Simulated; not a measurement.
# AuSbLi2, BLYP with spin-orbit coupling: a self-consistent calculation at fixed positions

Program: an electronic-structure code (development build), plane waves with its own PAW datasets. The cell is a known structure type with other elements put in, at an estimated volume. It was generated, and needn't be a real material.

## Input

Lengths are in Å, energies in eV and positions fractional. Keys for the starting density, mixing and convergence are left out.

```yaml
crystal:
  lattice:
    - [0.0, 3.306489, 3.306489]
    - [3.306489, 0.0, 3.306489]
    - [3.306489, 3.306489, 0.0]
  atoms:
    - { symbol: Au, position: [0.75, 0.75, 0.75] }
    - { symbol: Sb, position: [0.0, 0.0, 0.0] }
    - { symbol: Li, position: [0.25, 0.25, 0.25] }
    - { symbol: Li, position: [0.5, 0.5, 0.5] }
kpoints:
  mp_grid: { grid: [5, 5, 5], shift: [0.0, 0.0, 0.0] }
magnetization:
  noncollinear: true
  spin_orbit: true
scf:
  occupations: { method: fermi_dirac }
hamiltonian:
  pseudopotentials: { kind: paw_fr }
  xc: blyp
basis:
  ecutwfc: 420
```

## Result

- Free energy: -20129.7808 eV per cell, -5032.4452 eV per atom (its zero depends on the PAW datasets)
- Energy extrapolated to zero smearing: -20129.7678 eV per cell
- Valence electrons: 40
- k-points at the start of the run: 10
- Spin: spinor wavefunctions, with every site's spin moment under 0.01 μB

Electrons near each atom are the smooth valence density's integral over a sphere (radii in Å: Au 1.40, Sb 1.40, Li 1.40). The spheres may overlap, only waves up to 11 Å⁻¹ are summed, and the values aren't ionic charges.

| Atom | Electrons |
|---|---|
| Au 1 | 17.88 |
| Sb 2 | 13.21 |
| Li 3 | 2.62 |
| Li 4 | 2.61 |

Long-wave Fourier components of the smooth valence density, as its integral over the cell times exp(-iG·r), in electrons:

| h k l | d, Å | Re | Im |
|---|---|---|---|
| 0 1 0 | 3.818 | 8.52 | 11.9 |
| 1 0 0 | 3.818 | 8.52 | 11.9 |
| 1 1 1 | 3.818 | 8.52 | -11.9 |
| 0 0 1 | 3.818 | 8.52 | 11.9 |
| 0 1 1 | 3.307 | -3.06 | 0.00 |
| 1 0 1 | 3.307 | -3.06 | 0.00 |
| 1 1 0 | 3.307 | -3.06 | 0.00 |
| 1 2 1 | 2.338 | 19.0 | 0.00 |
| 2 1 1 | 2.338 | 19.0 | 0.00 |
| 0 1 -1 | 2.338 | 19.0 | 0.00 |
| 1 0 -1 | 2.338 | 19.0 | 0.00 |
| 1 1 2 | 2.338 | 19.0 | 0.00 |
| 1 -1 0 | 2.338 | 19.0 | 0.00 |
| 0 2 1 | 1.994 | 4.32 | -5.45 |

This state isn't known to be the ground state.
